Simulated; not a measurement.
# Pb2Sr6, a composed functional: a self-consistent calculation at fixed positions

Program: an electronic-structure code (development build), plane waves with its own PAW datasets. The cell is a known structure type with other elements put in, then strained and with its atoms displaced. It was generated, and needn't be a real material.

## Input

Lengths are in Å, energies in eV and positions fractional. Keys for the starting density, mixing and convergence are left out.

```yaml
crystal:
  lattice:
    - [5.767528, 0.282401, -0.04566]
    - [-2.639197, 4.832439, 0.11846]
    - [-0.080919, 0.195694, 10.534306]
  atoms:
    - { symbol: Pb, position: [0.374435, 0.714274, 0.258584] }
    - { symbol: Pb, position: [0.670847, 0.366025, 0.776669] }
    - { symbol: Sr, position: [0.00344, 0.051535, 0.254529] }
    - { symbol: Sr, position: [0.014196, 0.032788, 0.733886] }
    - { symbol: Sr, position: [0.35905, 0.743738, 0.573369] }
    - { symbol: Sr, position: [0.692321, 0.3491, 0.069063] }
    - { symbol: Sr, position: [0.329082, 0.679081, 0.914902] }
    - { symbol: Sr, position: [0.636762, 0.28817, 0.425803] }
kpoints:
  mp_grid: { grid: [4, 4, 2], shift: [0.0, 0.0, 0.5] }
magnetization:
  spin_polarized: false
scf:
  occupations: { method: fermi_dirac }
  lower_state_search: "off"
hamiltonian:
  pseudopotentials: { kind: paw }
  xc: { exchange: rpw86, correlation: lda }
basis:
  ecutwfc: 420
```

## Result

- Free energy: -45924.2071 eV per cell, -5740.5259 eV per atom (its zero depends on the PAW datasets)
- Energy extrapolated to zero smearing: -45924.1220 eV per cell
- Valence electrons: 88
- k-points at the start of the run: 16
- Spin: not polarised

Electrons near each atom are the smooth valence density's integral over a sphere (radii in Å: Pb 1.40, Sr 1.40). The spheres may overlap, only waves up to 11 Å⁻¹ are summed, and the values aren't ionic charges.

| Atom | Electrons |
|---|---|
| Pb 1 | 12.22 |
| Pb 2 | 12.24 |
| Sr 3 | 8.09 |
| Sr 4 | 8.08 |
| Sr 5 | 8.11 |
| Sr 6 | 8.09 |
| Sr 7 | 8.07 |
| Sr 8 | 8.10 |

Long-wave Fourier components of the smooth valence density, as its integral over the cell times exp(-iG·r), in electrons:

| h k l | d, Å | Re | Im |
|---|---|---|---|
| 0 0 1 | 10.527 | 0.10 | 0.56 |
| 0 0 2 | 5.264 | -19.2 | 4.78 |
| 1 0 0 | 5.197 | -14.0 | 1.36 |
| 0 1 0 | 4.953 | -5.08 | -0.43 |
| 1 -1 0 | 4.771 | -12.8 | 0.65 |
| 1 0 1 | 4.667 | -4.50 | 4.68 |
| 1 0 -1 | 4.653 | 7.56 | 0.91 |
| 0 1 1 | 4.551 | -0.26 | -5.24 |
| 0 1 -1 | 4.416 | -12.1 | 2.04 |
| 1 -1 -1 | 4.402 | -10.2 | -3.15 |
| 1 -1 1 | 4.291 | 10.2 | -0.33 |
| 1 0 2 | 3.705 | -8.10 | -3.53 |
| 1 0 -2 | 3.691 | -6.92 | 4.28 |
| 0 1 2 | 3.679 | -5.02 | -3.47 |

This state isn't known to be the ground state.
